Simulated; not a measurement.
# CeFe5, PBE: a self-consistent calculation at fixed positions

Program: an electronic-structure code (development build), plane waves with its own PAW datasets. The cell matches entry 1524975 of the Crystallography Open Database, at 1.036 times its volume per atom.

## Input

Lengths are in Å, energies in eV and positions fractional. Keys for the starting density, mixing and convergence are left out.

```yaml
crystal:
  lattice:
    - [4.9177636, 0.0, 0.0]
    - [-2.4588818, 4.2589047, 0.0]
    - [0.0, 0.0, 4.04754206]
  atoms:
    - { symbol: Ce, position: [0.0, 0.0, 0.0], spin: 1.0 }
    - { symbol: Fe, position: [0.3333, 0.6667, 0.0], spin: -4.0 }
    - { symbol: Fe, position: [0.6666, 0.3333, 0.0], spin: 4.0 }
    - { symbol: Fe, position: [0.5, 0.0, 0.5], spin: -4.0 }
    - { symbol: Fe, position: [0.5, 0.5, 0.5], spin: 4.0 }
    - { symbol: Fe, position: [0.0, 0.5, 0.5], spin: -4.0 }
kpoints:
  mp_grid: { grid: [4, 4, 5], shift: [0.0, 0.0, 0.5] }
magnetization:
  spin_polarized: true
scf:
  occupations: { method: fermi_dirac }
hamiltonian:
  pseudopotentials: { kind: paw }
  xc: pbe
basis:
  ecutwfc: 420
```

## Result

- Free energy: -28978.1378 eV per cell, -4829.6896 eV per atom (its zero depends on the PAW datasets)
- Energy extrapolated to zero smearing: -28978.0010 eV per cell
- Valence electrons: 92
- k-points at the start of the run: 30
- Spin: collinear
- Total spin moment of the cell: about -9.2 μB

Electrons near each atom are the smooth valence density's integral over a sphere (radii in Å: Ce 1.40, Fe 1.40). The spheres may overlap, only waves up to 11 Å⁻¹ are summed, and the values aren't ionic charges. The spin moments are the program's own, from other spheres that don't overlap.

| Atom | Electrons | Spin moment, μB |
|---|---|---|
| Ce 1 | 9.49 | 0.54 |
| Fe 2 | 15.99 | -2.07 |
| Fe 3 | 15.99 | -2.07 |
| Fe 4 | 15.99 | -2.00 |
| Fe 5 | 16.00 | -2.00 |
| Fe 6 | 16.00 | -2.00 |

Long-wave Fourier components of the smooth valence density, as its integral over the cell times exp(-iG·r), in electrons:

| h k l | d, Å | Re | Im |
|---|---|---|---|
| 1 0 0 | 4.259 | -19.5 | 0.00 |
| 1 -1 0 | 4.259 | -19.5 | 0.00 |
| 0 1 0 | 4.259 | -19.5 | 0.00 |
| 0 0 1 | 4.048 | -6.26 | 0.00 |
| 1 0 1 | 2.934 | 4.38 | 0.00 |
| 1 0 -1 | 2.934 | 4.38 | 0.00 |
| 1 -1 1 | 2.934 | 4.38 | 0.00 |
| 1 -1 -1 | 2.934 | 4.38 | 0.00 |
| 0 1 1 | 2.934 | 4.38 | 0.00 |
| 0 1 -1 | 2.934 | 4.38 | 0.00 |
| 2 -1 0 | 2.459 | 13.0 | 0.01 |
| 1 1 0 | 2.459 | 13.0 | 0.01 |
| 1 -2 0 | 2.459 | 13.0 | 0.01 |
| 2 0 0 | 2.130 | 19.6 | -0.01 |

This state isn't known to be the ground state. An open f shell has many self-consistent states, and a run often ends in a higher one.
